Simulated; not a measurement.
# Li11P11, a composed functional: a self-consistent calculation at fixed positions

Program: an electronic-structure code (development build), plane waves with its own PAW datasets. The cell is a slab in vacuum. It was generated, and needn't be a real material.

## Input

Lengths are in Å, energies in eV and positions fractional. Keys for the starting density, mixing and convergence are left out.

```yaml
crystal:
  lattice:
    - [3.569662, 0.0, 0.0]
    - [-1.776041, -2.991848, 0.0]
    - [0.0, 0.0, 47.47588104]
  atoms:
    - { symbol: Li, position: [0.072777, 0.90607, 0.17903828] }
    - { symbol: Li, position: [0.517408, 0.637906, 0.23849002] }
    - { symbol: Li, position: [0.925102, 0.35377, 0.30066732] }
    - { symbol: Li, position: [0.364055, 0.077321, 0.36335164] }
    - { symbol: Li, position: [0.761229, 0.767427, 0.42380473] }
    - { symbol: Li, position: [0.213518, 0.500554, 0.48497899] }
    - { symbol: Li, position: [0.610651, 0.213948, 0.54455009] }
    - { symbol: Li, position: [0.026817, 0.927972, 0.60769233] }
    - { symbol: Li, position: [0.44801, 0.649431, 0.66661505] }
    - { symbol: Li, position: [0.894445, 0.397347, 0.72706137] }
    - { symbol: Li, position: [0.290485, 0.083909, 0.79019176] }
    - { symbol: P, position: [0.808238, 0.292791, 0.20933762] }
    - { symbol: P, position: [0.221022, 0.978199, 0.27056605] }
    - { symbol: P, position: [0.654736, 0.757094, 0.33179448] }
    - { symbol: P, position: [0.062799, 0.390605, 0.39388714] }
    - { symbol: P, position: [0.477218, 0.164192, 0.45231045] }
    - { symbol: P, position: [0.945874, 0.852504, 0.51594702] }
    - { symbol: P, position: [0.319553, 0.557911, 0.57678609] }
    - { symbol: P, position: [0.727644, 0.271054, 0.63674147] }
    - { symbol: P, position: [0.174444, 0.000698, 0.69761863] }
    - { symbol: P, position: [0.60468, 0.713034, 0.76158785] }
    - { symbol: P, position: [0.982888, 0.397242, 0.82096172] }
kpoints:
  mp_grid: { grid: [6, 6, 1], shift: [0.5, 0.0, 0.0] }
magnetization:
  spin_polarized: false
scf:
  occupations: { method: cold, width: 0.2927 }
  lower_state_search: "off"
hamiltonian:
  pseudopotentials: { kind: paw }
  xc:
    exchange: { pbe: { weight: 1.0, kappa: 0.747, mu: 0.1562 } }
    correlation: lyp
efield:
  axis: 3
  dipole_correction: true
basis:
  ecutwfc: 420
```

## Result

- Free energy: -10422.6623 eV per cell, -473.7574 eV per atom (its zero depends on the PAW datasets)
- Energy extrapolated to zero smearing: -10422.6561 eV per cell
- Valence electrons: 88
- k-points at the start of the run: 18
- Spin: not polarised

Electrons near each atom are the smooth valence density's integral over a sphere (radii in Å: Li 1.40, P 1.39). The spheres may overlap, only waves up to 11 Å⁻¹ are summed, and the values aren't ionic charges.

| Atom | Electrons |
|---|---|
| Li 1 | 2.75 |
| Li 2 | 3.13 |
| Li 3 | 3.16 |
| Li 4 | 3.10 |
| Li 5 | 3.27 |
| Li 6 | 3.06 |
| Li 7 | 3.15 |
| Li 8 | 3.18 |
| Li 9 | 3.16 |
| Li 10 | 3.07 |
| Li 11 | 3.22 |
| P 12 | 4.24 |
| P 13 | 4.12 |
| P 14 | 4.13 |
| P 15 | 4.15 |
| P 16 | 4.15 |
| P 17 | 4.17 |
| P 18 | 4.11 |
| P 19 | 4.16 |
| P 20 | 4.17 |
| P 21 | 4.11 |
| P 22 | 3.88 |

Long-wave Fourier components of the smooth valence density, as its integral over the cell times exp(-iG·r), in electrons:

| h k l | d, Å | Re | Im |
|---|---|---|---|
| 0 0 1 | 47.476 | -35.6 | 0.80 |
| 0 0 2 | 23.738 | -18.1 | 0.78 |
| 0 0 3 | 15.825 | -0.85 | 0.27 |
| 0 0 4 | 11.869 | 7.87 | -0.51 |
| 0 0 5 | 9.495 | 7.98 | -1.51 |
| 0 0 6 | 7.913 | 0.63 | -0.01 |
| 0 0 7 | 6.782 | -4.63 | 1.22 |
| 0 0 8 | 5.934 | -4.84 | 0.02 |
| 0 0 9 | 5.275 | -0.15 | 0.98 |
| 0 0 10 | 4.748 | 3.51 | -1.25 |
| 0 0 11 | 4.316 | 2.48 | 0.26 |
| 0 0 12 | 3.956 | -0.49 | -1.21 |
| 0 0 13 | 3.652 | -1.32 | 0.47 |
| 0 0 14 | 3.391 | -1.20 | 0.45 |

This state isn't known to be the ground state.
